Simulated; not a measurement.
# CdSnNa2S4WOCl4, a composed functional: a self-consistent calculation at fixed positions

Program: an electronic-structure code (development build), plane waves with its own PAW datasets. The cell is a stack of two films. It was generated, and needn't be a real material.

## Input

Lengths are in Å, energies in eV and positions fractional. Keys for the starting density, mixing and convergence are left out.

```yaml
crystal:
  lattice:
    - [6.606767, -0.005732, 0.007179]
    - [-0.37843, 6.560831, 0.003383]
    - [0.009834, 0.005202, 9.010757]
  atoms:
    - { symbol: Cd, position: [0.332219, 0.871805, 0.403991] }
    - { symbol: Sn, position: [0.323078, 0.37608, 0.123915] }
    - { symbol: Na, position: [0.875456, 0.831176, 0.119686] }
    - { symbol: Na, position: [0.864283, 0.34401, 0.402667] }
    - { symbol: S, position: [0.685056, 0.4761, 0.117973] }
    - { symbol: S, position: [0.24447, 0.023462, 0.145792] }
    - { symbol: S, position: [0.69913, 0.00375, 0.44121] }
    - { symbol: S, position: [0.218183, 0.513503, 0.3604] }
    - { symbol: W, position: [0.839669, 0.668594, 0.682274] }
    - { symbol: O, position: [0.935052, 0.5565, 0.906909] }
    - { symbol: Cl, position: [0.715136, 0.93318, 0.819919] }
    - { symbol: Cl, position: [0.533877, 0.444791, 0.746317] }
    - { symbol: Cl, position: [0.994239, 0.352444, 0.614223] }
    - { symbol: Cl, position: [0.154067, 0.84483, 0.708692] }
kpoints:
  mp_grid: { grid: [3, 3, 2], shift: [0.0, 0.0, 0.0] }
magnetization:
  spin_polarized: false
scf:
  occupations: { method: fermi_dirac }
  lower_state_search: "off"
hamiltonian:
  pseudopotentials: { kind: paw }
  xc: { exchange: { b88: 0.25, slater: 0.75 }, correlation: vwn5 }
basis:
  ecutwfc: 420
```

## Result

- Free energy: -35609.1756 eV per cell, -2543.5125 eV per atom (its zero depends on the PAW datasets)
- Energy extrapolated to zero smearing: -35609.0565 eV per cell
- Valence electrons: 124
- k-points at the start of the run: 10
- Spin: not polarised

Electrons near each atom are the smooth valence density's integral over a sphere (radii in Å: Cd 1.40, Sn 1.40, Na 1.40, S 1.32, W 1.40, O 0.95, Cl 1.28). The spheres may overlap, only waves up to 11 Å⁻¹ are summed, and the values aren't ionic charges.

| Atom | Electrons |
|---|---|
| Cd 1 | 18.67 |
| Sn 2 | 12.25 |
| Na 3 | 8.26 |
| Na 4 | 8.80 |
| S 5 | 5.12 |
| S 6 | 5.27 |
| S 7 | 5.12 |
| S 8 | 5.28 |
| W 9 | 12.06 |
| O 10 | 5.32 |
| Cl 11 | 6.20 |
| Cl 12 | 6.11 |
| Cl 13 | 6.26 |
| Cl 14 | 6.19 |

Long-wave Fourier components of the smooth valence density, as its integral over the cell times exp(-iG·r), in electrons:

| h k l | d, Å | Re | Im |
|---|---|---|---|
| 0 0 1 | 9.011 | -12.7 | -7.00 |
| 1 0 0 | 6.596 | 8.16 | -0.37 |
| 0 1 0 | 6.561 | -8.06 | 16.5 |
| 1 0 1 | 5.328 | -23.3 | 15.6 |
| 1 0 -1 | 5.316 | 21.8 | -5.96 |
| 0 1 1 | 5.307 | -18.9 | -13.1 |
| 0 1 -1 | 5.301 | 0.46 | 1.95 |
| 1 -1 0 | 4.793 | -5.82 | -13.0 |
| 1 1 0 | 4.521 | -9.63 | -4.43 |
| 0 0 2 | 4.505 | -6.18 | -3.33 |
| 1 -1 1 | 4.233 | 39.9 | -2.39 |
| 1 -1 -1 | 4.231 | 24.5 | -12.0 |
| 1 1 1 | 4.045 | -11.3 | 16.8 |
| 1 1 -1 | 4.037 | -3.25 | 30.0 |

This state isn't known to be the ground state.
